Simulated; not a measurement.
# ErF3Cs, PBE: a self-consistent calculation at fixed positions

Program: an electronic-structure code (development build), plane waves with its own PAW datasets. The cell is a known structure type with other elements put in, then strained and with its atoms displaced. It was generated, and needn't be a real material.

## Input

Lengths are in Å, energies in eV and positions fractional. Keys for the starting density, mixing and convergence are left out.

```yaml
crystal:
  lattice:
    - [4.510557, 0.006639, -0.018062]
    - [0.006639, 4.512338, 0.019589]
    - [-0.018062, 0.019589, 4.455054]
  atoms:
    - { symbol: Er, position: [0.537582, 0.494707, 0.549815] }
    - { symbol: F, position: [0.043455, 0.517711, 0.497305] }
    - { symbol: F, position: [0.428447, 0.992836, 0.483319] }
    - { symbol: F, position: [0.523061, 0.432962, 0.015459] }
    - { symbol: Cs, position: [0.010438, 0.008083, 0.053731] }
kpoints:
  mp_grid: { grid: [4, 4, 4], shift: [0.0, 0.0, 0.5] }
magnetization:
  spin_polarized: false
scf:
  occupations: { method: fermi_dirac }
  lower_state_search: "off"
hamiltonian:
  pseudopotentials: { kind: paw }
  xc: pbe
basis:
  ecutwfc: 420
```

## Result

- Free energy: -20189.5782 eV per cell, -4037.9156 eV per atom (its zero depends on the PAW datasets)
- Energy extrapolated to zero smearing: -20189.2949 eV per cell
- Valence electrons: 52
- k-points at the start of the run: 32
- Spin: not polarised

Electrons near each atom are the smooth valence density's integral over a sphere (radii in Å: Er 1.40, F 0.96, Cs 1.40). The spheres may overlap, only waves up to 11 Å⁻¹ are summed, and the values aren't ionic charges.

| Atom | Electrons |
|---|---|
| Er 1 | 20.27 |
| F 2 | 6.73 |
| F 3 | 6.72 |
| F 4 | 6.75 |
| Cs 5 | 6.73 |

Long-wave Fourier components of the smooth valence density, as its integral over the cell times exp(-iG·r), in electrons:

| h k l | d, Å | Re | Im |
|---|---|---|---|
| 0 1 0 | 4.512 | -18.3 | -2.49 |
| 1 0 0 | 4.510 | -18.0 | 0.23 |
| 0 0 1 | 4.455 | -18.3 | 2.32 |
| 1 1 0 | 3.195 | 13.5 | -2.49 |
| 1 -1 0 | 3.185 | 12.0 | -8.52 |
| 0 1 1 | 3.184 | 12.4 | -8.69 |
| 1 0 -1 | 3.182 | 12.6 | 5.90 |
| 1 0 1 | 3.157 | 9.81 | -3.41 |
| 0 1 -1 | 3.156 | 12.5 | 2.86 |
| 1 -1 -1 | 2.606 | 3.04 | -1.60 |
| 1 1 1 | 2.597 | 4.22 | 7.64 |
| 1 1 -1 | 2.596 | 2.88 | 0.82 |
| 1 -1 1 | 2.577 | 4.25 | 5.23 |
| 0 2 0 | 2.256 | 25.0 | 3.44 |

This state isn't known to be the ground state.
